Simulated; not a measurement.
# Bi4Pt6S4, RPBE: a self-consistent calculation at fixed positions

Program: an electronic-structure code (development build), plane waves with its own PAW datasets. The cell is strained, with displaced atoms. It was generated, and needn't be a real material.

## Input

Lengths are in Å, energies in eV and positions fractional. Keys for the starting density, mixing and convergence are left out.

```yaml
crystal:
  lattice:
    - [-4.10059, 4.164163, 4.3326]
    - [3.908772, -3.881473, 3.858091]
    - [4.154076, 3.934959, -4.049909]
  atoms:
    - { symbol: Bi, position: [0.491312, 0.014285, 0.47857] }
    - { symbol: Bi, position: [0.018628, 0.999732, 0.012513] }
    - { symbol: Bi, position: [0.01791, 0.510422, 0.493611] }
    - { symbol: Bi, position: [0.50305, 0.516967, 0.007287] }
    - { symbol: Pt, position: [0.273841, 0.551492, 0.3132] }
    - { symbol: Pt, position: [0.75748, 0.972111, 0.209632] }
    - { symbol: Pt, position: [0.288156, 0.255472, 0.534485] }
    - { symbol: Pt, position: [0.214372, 0.750616, 0.960553] }
    - { symbol: Pt, position: [0.545188, 0.303913, 0.269913] }
    - { symbol: Pt, position: [0.972005, 0.210867, 0.763981] }
    - { symbol: S, position: [0.91316, 0.497618, 0.994326] }
    - { symbol: S, position: [0.014217, 0.96635, 0.50711] }
    - { symbol: S, position: [0.541612, 0.555672, 0.53456] }
    - { symbol: S, position: [0.510732, 0.983661, 0.933697] }
kpoints:
  mp_grid: { grid: [3, 3, 3], shift: [0.0, 0.5, 0.5] }
magnetization:
  spin_polarized: false
scf:
  occupations: { method: cold, width: 0.1014 }
  lower_state_search: "off"
hamiltonian:
  pseudopotentials: { kind: paw }
  xc: rpbe
basis:
  ecutwfc: 420
```

## Result

- Free energy: -128490.6710 eV per cell, -9177.9051 eV per atom (its zero depends on the PAW datasets)
- Energy extrapolated to zero smearing: -128490.6693 eV per cell
- Valence electrons: 192
- k-points at the start of the run: 14
- Spin: not polarised

Electrons near each atom are the smooth valence density's integral over a sphere (radii in Å: Bi 1.40, Pt 1.40, S 1.32). The spheres may overlap, only waves up to 11 Å⁻¹ are summed, and the values aren't ionic charges.

| Atom | Electrons |
|---|---|
| Bi 1 | 12.98 |
| Bi 2 | 12.99 |
| Bi 3 | 12.91 |
| Bi 4 | 12.93 |
| Pt 5 | 17.57 |
| Pt 6 | 17.47 |
| Pt 7 | 17.49 |
| Pt 8 | 17.25 |
| Pt 9 | 17.39 |
| Pt 10 | 17.29 |
| S 11 | 5.43 |
| S 12 | 5.90 |
| S 13 | 6.42 |
| S 14 | 5.68 |

Long-wave Fourier components of the smooth valence density, as its integral over the cell times exp(-iG·r), in electrons:

| h k l | d, Å | Re | Im |
|---|---|---|---|
| 1 0 0 | 5.958 | -2.14 | -22.8 |
| 1 0 -1 | 5.878 | 1.85 | -17.4 |
| 0 0 1 | 5.751 | -2.99 | -22.4 |
| 1 -1 0 | 5.662 | 3.21 | 19.5 |
| 0 1 0 | 5.603 | -1.03 | -17.8 |
| 0 1 -1 | 5.555 | 3.94 | 21.6 |
| 1 1 -1 | 4.084 | 2.91 | -3.40 |
| 1 -1 1 | 4.042 | 1.59 | -0.17 |
| 1 -1 -1 | 4.028 | 3.43 | 1.95 |
| 2 0 -1 | 3.450 | 5.56 | -25.4 |
| 2 -1 0 | 3.393 | -7.50 | 23.5 |
| 2 -1 -1 | 3.373 | -9.95 | 19.5 |
| 1 0 1 | 3.373 | 15.1 | 32.5 |
| 1 1 0 | 3.355 | 15.9 | 23.7 |

This state isn't known to be the ground state.
